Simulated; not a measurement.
# LaSb2, HSE06: a self-consistent calculation at fixed positions

Program: an electronic-structure code (development build), plane waves with its own PAW datasets. The cell is a known structure type with other elements put in, at an estimated volume. It was generated, and needn't be a real material.

## Input

Lengths are in Å, energies in eV and positions fractional. Keys for the starting density, mixing and convergence are left out.

```yaml
crystal:
  lattice:
    - [2.546941, 4.411426, 0.0]
    - [-2.546941, 4.411426, 0.0]
    - [0.0, 0.0, 3.739759]
  atoms:
    - { symbol: La, position: [0.0, 0.0, 0.0] }
    - { symbol: Sb, position: [0.3333, 0.3334, 0.5] }
    - { symbol: Sb, position: [0.6666, 0.6667, 0.5] }
kpoints:
  mp_grid: { grid: [3, 3, 3], shift: [0, 0, 0] }
magnetization:
  spin_polarized: false
scf:
  occupations: { method: fermi_dirac }
hamiltonian:
  pseudopotentials: { kind: paw }
  xc: hse06
basis:
  ecutwfc: 420
```

## Result

The hybrid ran on the mesh above. Its free energy and density were then corrected to a 4×4×5 mesh, by adding the change that a PBE run showed between the two meshes.

- Free energy: -19233.8156 eV per cell, -6411.2719 eV per atom (its zero depends on the PAW datasets)
- Valence electrons: 41
- k-points at the start of the run: 8
- Spin: not polarised

Electrons near each atom are the smooth valence density's integral over a sphere (radii in Å: La 1.40, Sb 1.40). The spheres may overlap, only waves up to 11 Å⁻¹ are summed, and the values aren't ionic charges.

| Atom | Electrons |
|---|---|
| La 1 | 8.15 |
| Sb 2 | 13.16 |
| Sb 3 | 13.16 |

Long-wave Fourier components of the smooth valence density, as its integral over the cell times exp(-iG·r), in electrons:

| h k l | d, Å | Re | Im |
|---|---|---|---|
| 0 1 0 | 4.411 | -4.95 | 0.00 |
| 1 0 0 | 4.411 | -4.95 | 0.00 |
| 1 1 0 | 4.411 | -4.94 | 0.00 |
| 0 0 1 | 3.740 | -15.4 | 0.00 |
| 0 1 1 | 2.853 | 12.0 | 0.00 |
| 0 1 -1 | 2.853 | 12.0 | 0.00 |
| 1 0 1 | 2.853 | 12.0 | 0.00 |
| 1 0 -1 | 2.853 | 12.0 | 0.00 |
| 1 1 1 | 2.853 | 12.0 | 0.00 |
| 1 1 -1 | 2.853 | 12.0 | 0.00 |
| 1 -1 0 | 2.547 | 18.1 | 0.01 |
| 1 2 0 | 2.547 | 18.1 | 0.00 |
| 2 1 0 | 2.547 | 18.1 | 0.00 |
| 0 2 0 | 2.206 | -4.61 | 0.00 |

This state isn't known to be the ground state.
